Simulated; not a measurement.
# Os3Lu3Ga9, PBE: a self-consistent calculation at fixed positions

Program: an electronic-structure code (development build), plane waves with its own PAW datasets. The cell is a slab in vacuum. It was generated, and needn't be a real material.

## Input

Lengths are in Å, energies in eV and positions fractional. Keys for the starting density, mixing and convergence are left out.

```yaml
crystal:
  lattice:
    - [6.303498, 0.0, 0.0]
    - [-0.030111, 6.41484, 0.0]
    - [0.0, 0.0, 14.287114]
  atoms:
    - { symbol: Os, position: [0.031532, 0.483568, 0.290572] }
    - { symbol: Os, position: [0.54338, 0.030891, 0.295547] }
    - { symbol: Os, position: [0.512849, 0.494985, 0.068256] }
    - { symbol: Lu, position: [0.481879, 0.008641, 0.060209] }
    - { symbol: Lu, position: [0.003023, 0.523115, 0.061283] }
    - { symbol: Lu, position: [0.000418, 0.030475, 0.275818] }
    - { symbol: Ga, position: [0.000251, 0.992598, 0.067724] }
    - { symbol: Ga, position: [0.336615, 0.294488, 0.205512] }
    - { symbol: Ga, position: [0.738369, 0.311635, 0.18879] }
    - { symbol: Ga, position: [0.712601, 0.700655, 0.198702] }
    - { symbol: Ga, position: [0.316417, 0.685479, 0.185671] }
    - { symbol: Ga, position: [0.353134, 0.724176, 0.382447] }
    - { symbol: Ga, position: [0.721928, 0.693028, 0.388331] }
    - { symbol: Ga, position: [0.754206, 0.325657, 0.373176] }
    - { symbol: Ga, position: [0.341833, 0.314033, 0.379222] }
kpoints:
  mp_grid: { grid: [3, 3, 1], shift: [0.5, 0.0, 0.0] }
magnetization:
  spin_polarized: false
scf:
  occupations: { method: fermi_dirac }
  lower_state_search: "off"
hamiltonian:
  pseudopotentials: { kind: paw }
  xc: pbe
basis:
  ecutwfc: 420
```

## Result

- Free energy: -112395.0532 eV per cell, -7493.0035 eV per atom (its zero depends on the PAW datasets)
- Energy extrapolated to zero smearing: -112394.8647 eV per cell
- Valence electrons: 240
- k-points at the start of the run: 5
- Spin: not polarised

Electrons near each atom are the smooth valence density's integral over a sphere (radii in Å: Os 1.40, Lu 1.40, Ga 1.40). The spheres may overlap, only waves up to 11 Å⁻¹ are summed, and the values aren't ionic charges.

| Atom | Electrons |
|---|---|
| Os 1 | 14.97 |
| Os 2 | 14.92 |
| Os 3 | 14.81 |
| Lu 4 | 22.73 |
| Lu 5 | 22.76 |
| Lu 6 | 22.95 |
| Ga 7 | 11.84 |
| Ga 8 | 12.54 |
| Ga 9 | 12.54 |
| Ga 10 | 12.31 |
| Ga 11 | 12.40 |
| Ga 12 | 12.05 |
| Ga 13 | 12.14 |
| Ga 14 | 12.45 |
| Ga 15 | 12.20 |

Long-wave Fourier components of the smooth valence density, as its integral over the cell times exp(-iG·r), in electrons:

| h k l | d, Å | Re | Im |
|---|---|---|---|
| 0 0 1 | 14.287 | 39.0 | -167 |
| 0 0 2 | 7.144 | -29.4 | -12.5 |
| 0 1 0 | 6.415 | -12.1 | -5.18 |
| 1 0 0 | 6.303 | -8.96 | 5.56 |
| 0 1 1 | 5.852 | -7.19 | 7.76 |
| 0 1 -1 | 5.852 | 8.20 | -2.78 |
| 1 0 1 | 5.767 | 6.58 | -2.00 |
| 1 0 -1 | 5.767 | -3.66 | -6.06 |
| 0 1 2 | 4.773 | -4.91 | 15.2 |
| 0 1 -2 | 4.773 | -13.9 | 8.52 |
| 0 0 3 | 4.762 | 41.8 | -37.3 |
| 1 0 2 | 4.726 | -16.0 | -2.01 |
| 1 0 -2 | 4.726 | -8.59 | -4.54 |
| 1 -1 0 | 4.507 | -13.0 | -0.59 |

This state isn't known to be the ground state.
